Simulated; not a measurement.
# Ag2InLa, a composed functional: a self-consistent calculation at fixed positions

Program: an electronic-structure code (development build), plane waves with its own PAW datasets. The cell is strained, with displaced atoms. It was generated, and needn't be a real material.

## Input

Lengths are in Å, energies in eV and positions fractional. Keys for the starting density, mixing and convergence are left out.

```yaml
crystal:
  lattice:
    - [0.047126, 3.505232, 3.502217]
    - [3.515976, 0.040187, 3.509157]
    - [3.579326, 3.575522, -0.023164]
  atoms:
    - { symbol: Ag, position: [0.230355, 0.283281, 0.284338] }
    - { symbol: Ag, position: [0.849767, 0.73805, 0.647226] }
    - { symbol: In, position: [0.026716, 0.978939, 0.028138] }
    - { symbol: La, position: [0.503961, 0.501785, 0.523981] }
kpoints:
  mp_grid: { grid: [3, 3, 3], shift: [0, 0, 0] }
magnetization:
  spin_polarized: false
scf:
  occupations: { method: gaussian, width: 0.2645 }
hamiltonian:
  pseudopotentials: { kind: paw }
  xc:
    exchange: pbe
    correlation: pbe
    exx: { coeff: 0.391, omega: 0.203 }
basis:
  ecutwfc: 420
```

## Result

The hybrid ran on the mesh above. Its free energy and density were then corrected to a 5×5×4 mesh, by adding the change that a PBE run showed between the two meshes.

- Free energy: -27053.2259 eV per cell, -6763.3065 eV per atom (its zero depends on the PAW datasets)
- Valence electrons: 62
- k-points at the start of the run: 14
- Spin: not polarised

Electrons near each atom are the smooth valence density's integral over a sphere (radii in Å: Ag 1.40, In 1.40, La 1.40). The spheres may overlap, only waves up to 11 Å⁻¹ are summed, and the values aren't ionic charges.

| Atom | Electrons |
|---|---|
| Ag 1 | 18.24 |
| Ag 2 | 18.33 |
| In 3 | 11.55 |
| La 4 | 8.28 |

Long-wave Fourier components of the smooth valence density, as the integral over the cell of the density times exp(-iG·r), in electrons:

| h k l | d, Å | Re | Im |
|---|---|---|---|
| 0 0 1 | 4.125 | -9.04 | -3.46 |
| 1 1 1 | 4.089 | 9.23 | -1.47 |
| 0 1 0 | 4.028 | -0.87 | 1.57 |
| 1 0 0 | 4.017 | 14.0 | -4.17 |
| 0 1 1 | 3.523 | -9.75 | -4.67 |
| 1 0 1 | 3.519 | -15.0 | -2.75 |
| 1 1 0 | 3.517 | -12.3 | 8.08 |
| 1 1 2 | 2.530 | 26.1 | -1.35 |
| 0 1 -1 | 2.498 | 28.6 | -3.51 |
| 1 0 -1 | 2.494 | 22.3 | -6.34 |
| 1 2 1 | 2.483 | 28.8 | -4.47 |
| 2 1 1 | 2.477 | 28.1 | -10.2 |
| 1 -1 0 | 2.451 | 26.6 | -5.25 |
| 0 1 2 | 2.147 | 17.8 | 4.94 |

This state isn't known to be the ground state.
